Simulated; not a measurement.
# Zr2P2O8, a composed functional: a self-consistent calculation at fixed positions

Program: an electronic-structure code (development build), plane waves with its own PAW datasets. The cell is a known structure type with other elements put in, then strained and with its atoms displaced. It was generated, and needn't be a real material.

## Input

Lengths are in Å, energies in eV and positions fractional. Keys for the starting density, mixing and convergence are left out.

```yaml
crystal:
  lattice:
    - [-3.39104, 3.395453, 3.003941]
    - [3.394047, -3.383836, 2.994107]
    - [3.407737, 3.400533, -2.990673]
  atoms:
    - { symbol: Zr, position: [0.872835, 0.132381, 0.750684] }
    - { symbol: Zr, position: [0.139636, 0.877838, 0.255838] }
    - { symbol: P, position: [0.62353, 0.371709, 0.247365] }
    - { symbol: P, position: [0.367251, 0.618013, 0.746318] }
    - { symbol: O, position: [0.282845, 0.217894, 0.067466] }
    - { symbol: O, position: [0.21307, 0.642211, 0.927063] }
    - { symbol: O, position: [0.639539, 0.22094, 0.43028] }
    - { symbol: O, position: [0.20655, 0.28235, 0.570121] }
    - { symbol: O, position: [0.719367, 0.786033, 0.930486] }
    - { symbol: O, position: [0.782419, 0.711516, 0.425597] }
    - { symbol: O, position: [0.342067, 0.785364, 0.563589] }
    - { symbol: O, position: [0.785732, 0.362254, 0.075813] }
kpoints:
  mp_grid: { grid: [4, 4, 4], shift: [0.5, 0.0, 0.0] }
magnetization:
  spin_polarized: false
scf:
  occupations: { method: fermi_dirac }
  lower_state_search: "off"
hamiltonian:
  pseudopotentials: { kind: paw }
  xc: { exchange: r2scan, correlation: pbe }
basis:
  ecutwfc: 500
```

## Result

- Free energy: -14468.2636 eV per cell, -1205.6886 eV per atom (its zero depends on the PAW datasets)
- Energy extrapolated to zero smearing: -14468.1549 eV per cell
- Valence electrons: 82
- k-points at the start of the run: 32
- Spin: not polarised

Electrons near each atom are the smooth valence density's integral over a sphere (radii in Å: Zr 1.40, P 1.39, O 0.95). The spheres may overlap, only waves up to 11 Å⁻¹ are summed, and the values aren't ionic charges.

| Atom | Electrons |
|---|---|
| Zr 1 | 9.93 |
| Zr 2 | 9.97 |
| P 3 | 9.79 |
| P 4 | 9.18 |
| O 5 | 5.94 |
| O 6 | 5.98 |
| O 7 | 6.00 |
| O 8 | 5.98 |
| O 9 | 5.88 |
| O 10 | 5.95 |
| O 11 | 5.92 |
| O 12 | 6.00 |

Long-wave Fourier components of the smooth valence density, as its integral over the cell times exp(-iG·r), in electrons:

| h k l | d, Å | Re | Im |
|---|---|---|---|
| 0 0 1 | 4.819 | -0.41 | -0.36 |
| 1 -1 0 | 4.796 | -1.01 | -0.74 |
| 1 0 0 | 4.506 | 3.65 | -0.75 |
| 0 1 0 | 4.501 | 2.75 | -0.51 |
| 1 0 -1 | 4.497 | 3.47 | -0.42 |
| 0 1 -1 | 4.488 | -4.22 | -0.08 |
| 1 -1 -1 | 3.401 | 24.5 | 0.49 |
| 1 -1 1 | 3.398 | -23.4 | 0.64 |
| 1 1 -1 | 2.999 | 0.16 | 0.34 |
| 1 0 1 | 2.720 | 3.44 | 1.20 |
| 0 1 1 | 2.720 | -3.45 | -0.13 |
| 1 0 -2 | 2.714 | 3.47 | -0.14 |
| 0 1 -2 | 2.711 | 4.45 | 0.00 |
| 2 -1 0 | 2.711 | 3.39 | 1.76 |

This state isn't known to be the ground state.
